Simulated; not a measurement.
# Zr2Ni8B2, r2SCAN: a self-consistent calculation at fixed positions

Program: an electronic-structure code (development build), plane waves with its own PAW datasets. The cell is a known structure type with other elements put in, then strained and with its atoms displaced. It was generated, and needn't be a real material.

## Input

Lengths are in Å, energies in eV and positions fractional. Keys for the starting density, mixing and convergence are left out.

```yaml
crystal:
  lattice:
    - [2.260942, 3.840977, 0.051174]
    - [-2.485202, 3.970454, -0.147109]
    - [0.267874, -0.074827, 6.658182]
  atoms:
    - { symbol: Zr, position: [0.012803, 0.005227, 0.497107] }
    - { symbol: Ni, position: [0.50619, 0.499406, 0.200691] }
    - { symbol: Ni, position: [0.493888, 0.989813, 0.207123] }
    - { symbol: Ni, position: [0.007893, 0.482699, 0.205298] }
    - { symbol: Ni, position: [0.995207, 0.497432, 0.797813] }
    - { symbol: Ni, position: [0.513702, 0.999097, 0.79801] }
    - { symbol: Ni, position: [0.506533, 0.47358, 0.793633] }
    - { symbol: Ni, position: [0.332599, 0.336029, 0.491739] }
    - { symbol: Ni, position: [0.679769, 0.655112, 0.489327] }
    - { symbol: Zr, position: [0.994745, 0.99904, 0.010467] }
    - { symbol: B, position: [0.337663, 0.324998, 0.999451] }
    - { symbol: B, position: [0.633541, 0.676871, 0.995898] }
kpoints:
  mp_grid: { grid: [5, 4, 3], shift: [0.5, 0.5, 0.0] }
magnetization:
  spin_polarized: false
scf:
  occupations: { method: fermi_dirac, width: 0.038 }
  lower_state_search: "off"
hamiltonian:
  pseudopotentials: { kind: paw }
  xc: r2scan
basis:
  ecutwfc: 500
```

## Result

- Free energy: -55468.0736 eV per cell, -4622.3395 eV per atom (its zero depends on the PAW datasets)
- Energy extrapolated to zero smearing: -55468.0611 eV per cell
- Valence electrons: 174
- k-points at the start of the run: 30
- Spin: not polarised

Electrons near each atom are the smooth valence density's integral over a sphere (radii in Å: Zr 1.40, Ni 1.38, B 1.15). The spheres may overlap, only waves up to 11 Å⁻¹ are summed, and the values aren't ionic charges.

| Atom | Electrons |
|---|---|
| Zr 1 | 10.09 |
| Ni 2 | 19.03 |
| Ni 3 | 18.80 |
| Ni 4 | 18.86 |
| Ni 5 | 18.75 |
| Ni 6 | 18.76 |
| Ni 7 | 18.96 |
| Ni 8 | 18.22 |
| Ni 9 | 18.24 |
| Zr 10 | 10.39 |
| B 11 | 3.96 |
| B 12 | 3.91 |

Long-wave Fourier components of the smooth valence density, as its integral over the cell times exp(-iG·r), in electrons:

| h k l | d, Å | Re | Im |
|---|---|---|---|
| 0 0 1 | 6.640 | 0.28 | -2.85 |
| 0 1 0 | 4.146 | -33.0 | -4.14 |
| 1 0 0 | 3.950 | -31.3 | 1.61 |
| 1 1 0 | 3.901 | -31.9 | -1.13 |
| 0 1 -1 | 3.653 | 3.76 | -0.43 |
| 1 0 1 | 3.483 | 0.48 | 0.70 |
| 0 1 1 | 3.394 | 7.53 | 0.09 |
| 1 1 -1 | 3.393 | 9.95 | 0.09 |
| 1 1 1 | 3.334 | -0.20 | 1.07 |
| 0 0 2 | 3.320 | -26.9 | 3.27 |
| 1 0 -1 | 3.312 | 5.83 | 0.39 |
| 0 1 -2 | 2.701 | 16.1 | 2.95 |
| 1 0 2 | 2.616 | 16.2 | -2.45 |
| 1 1 -2 | 2.554 | 19.1 | 4.01 |

This state isn't known to be the ground state.
